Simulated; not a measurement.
# NiZn15Se16, PBEsol: a self-consistent calculation at fixed positions

Program: an electronic-structure code (development build), plane waves with its own PAW datasets. The cell is a crystal's, with a point defect. It was generated, and needn't be a real material.

## Input

Lengths are in Å, energies in eV and positions fractional. Keys for the starting density, mixing and convergence are left out.

```yaml
crystal:
  lattice:
    - [-5.66350817, 5.66350817, 5.66350817]
    - [5.66350817, -5.66350817, 5.66350817]
    - [5.66350817, 5.66350817, -5.66350817]
  atoms:
    - { symbol: Ni, position: [0.0, 0.0, 0.0], spin: 2.0 }
    - { symbol: Zn, position: [0.0, 0.25, 0.75] }
    - { symbol: Zn, position: [0.0, 0.5, 0.5] }
    - { symbol: Zn, position: [0.0, 0.75, 0.25] }
    - { symbol: Zn, position: [0.25, 0.0, 0.75] }
    - { symbol: Zn, position: [0.25, 0.25, 0.5] }
    - { symbol: Zn, position: [0.25, 0.5, 0.25] }
    - { symbol: Zn, position: [0.25, 0.75, 0.0] }
    - { symbol: Zn, position: [0.5, 0.0, 0.5] }
    - { symbol: Zn, position: [0.5, 0.25, 0.25] }
    - { symbol: Zn, position: [0.5, 0.5, 0.0] }
    - { symbol: Zn, position: [0.5, 0.75, 0.75] }
    - { symbol: Zn, position: [0.75, 0.0, 0.25] }
    - { symbol: Zn, position: [0.75, 0.25, 0.0] }
    - { symbol: Zn, position: [0.75, 0.5, 0.75] }
    - { symbol: Zn, position: [0.75, 0.75, 0.5] }
    - { symbol: Se, position: [0.25, 0.25, 0.25] }
    - { symbol: Se, position: [0.25, 0.5, 0.0] }
    - { symbol: Se, position: [0.25, 0.75, 0.75] }
    - { symbol: Se, position: [0.25, 0.0, 0.5] }
    - { symbol: Se, position: [0.5, 0.25, 0.0] }
    - { symbol: Se, position: [0.5, 0.5, 0.75] }
    - { symbol: Se, position: [0.5, 0.75, 0.5] }
    - { symbol: Se, position: [0.5, 0.0, 0.25] }
    - { symbol: Se, position: [0.75, 0.25, 0.75] }
    - { symbol: Se, position: [0.75, 0.5, 0.5] }
    - { symbol: Se, position: [0.75, 0.75, 0.25] }
    - { symbol: Se, position: [0.75, 0.0, 0.0] }
    - { symbol: Se, position: [0.0, 0.25, 0.5] }
    - { symbol: Se, position: [0.0, 0.5, 0.25] }
    - { symbol: Se, position: [0.0, 0.75, 0.0] }
    - { symbol: Se, position: [0.0, 0.0, 0.75] }
kpoints:
  mp_grid: { grid: [3, 3, 3], shift: [0.0, 0.0, 0.0] }
magnetization:
  spin_polarized: true
scf:
  occupations: { method: fermi_dirac }
hamiltonian:
  pseudopotentials: { kind: paw }
  xc: pbesol
basis:
  ecutwfc: 420
```

## Result

- Free energy: -141825.4113 eV per cell, -4432.0441 eV per atom (its zero depends on the PAW datasets)
- Energy extrapolated to zero smearing: -141825.3148 eV per cell
- Valence electrons: 454
- k-points at the start of the run: 4
- Spin: collinear

Electrons near each atom are the smooth valence density's integral over a sphere (radii in Å: Ni 1.38, Zn 1.40, Se 1.40). The spheres may overlap, only waves up to 11 Å⁻¹ are summed, and the values aren't ionic charges. The spin moments are the program's own, from other spheres that don't overlap.

| Atom | Electrons | Spin moment, μB |
|---|---|---|
| Ni 1 | 17.31 | 1.18 |
| Zn 2 | 11.28 | 0.00 |
| Zn 3 | 11.28 | 0.00 |
| Zn 4 | 11.28 | 0.00 |
| Zn 5 | 11.28 | 0.00 |
| Zn 6 | 11.28 | 0.00 |
| Zn 7 | 11.28 | 0.00 |
| Zn 8 | 11.28 | 0.00 |
| Zn 9 | 11.28 | 0.00 |
| Zn 10 | 11.28 | 0.00 |
| Zn 11 | 11.28 | 0.00 |
| Zn 12 | 11.28 | 0.00 |
| Zn 13 | 11.28 | 0.00 |
| Zn 14 | 11.28 | 0.00 |
| Zn 15 | 11.28 | 0.00 |
| Zn 16 | 11.28 | 0.00 |
| Se 17 | 15.07 | 0.07 |
| Se 18 | 15.10 | 0.01 |
| Se 19 | 15.10 | 0.01 |
| Se 20 | 15.10 | 0.01 |
| Se 21 | 15.10 | 0.01 |
| Se 22 | 15.10 | 0.01 |
| Se 23 | 15.10 | 0.01 |
| Se 24 | 15.10 | 0.01 |
| Se 25 | 15.10 | 0.01 |
| Se 26 | 15.10 | 0.01 |
| Se 27 | 15.10 | 0.01 |
| Se 28 | 15.07 | 0.07 |
| Se 29 | 15.10 | 0.01 |
| Se 30 | 15.10 | 0.01 |
| Se 31 | 15.07 | 0.07 |
| Se 32 | 15.07 | 0.07 |

Long-wave Fourier components of the smooth valence density, as its integral over the cell times exp(-iG·r), in electrons:

| h k l | d, Å | Re | Im |
|---|---|---|---|
| 1 0 -1 | 8.009 | 5.93 | 0.00 |
| 1 -1 0 | 8.009 | 5.93 | 0.00 |
| 0 0 1 | 8.009 | 5.93 | 0.00 |
| 0 1 0 | 8.009 | 5.93 | 0.00 |
| 0 1 -1 | 8.009 | 5.93 | 0.00 |
| 1 0 0 | 8.009 | 5.93 | 0.00 |
| 1 -1 -1 | 5.663 | 5.81 | 0.00 |
| 1 1 -1 | 5.663 | 5.81 | 0.00 |
| 1 -1 1 | 5.663 | 5.81 | 0.00 |
| 2 0 -1 | 4.624 | 5.68 | 0.01 |
| 2 -1 0 | 4.624 | 5.68 | 0.01 |
| 2 -1 -1 | 4.624 | 5.68 | 0.01 |
| 0 1 1 | 4.624 | 5.68 | -0.01 |
| 0 1 -2 | 4.624 | 5.68 | -0.01 |

This state isn't known to be the ground state.
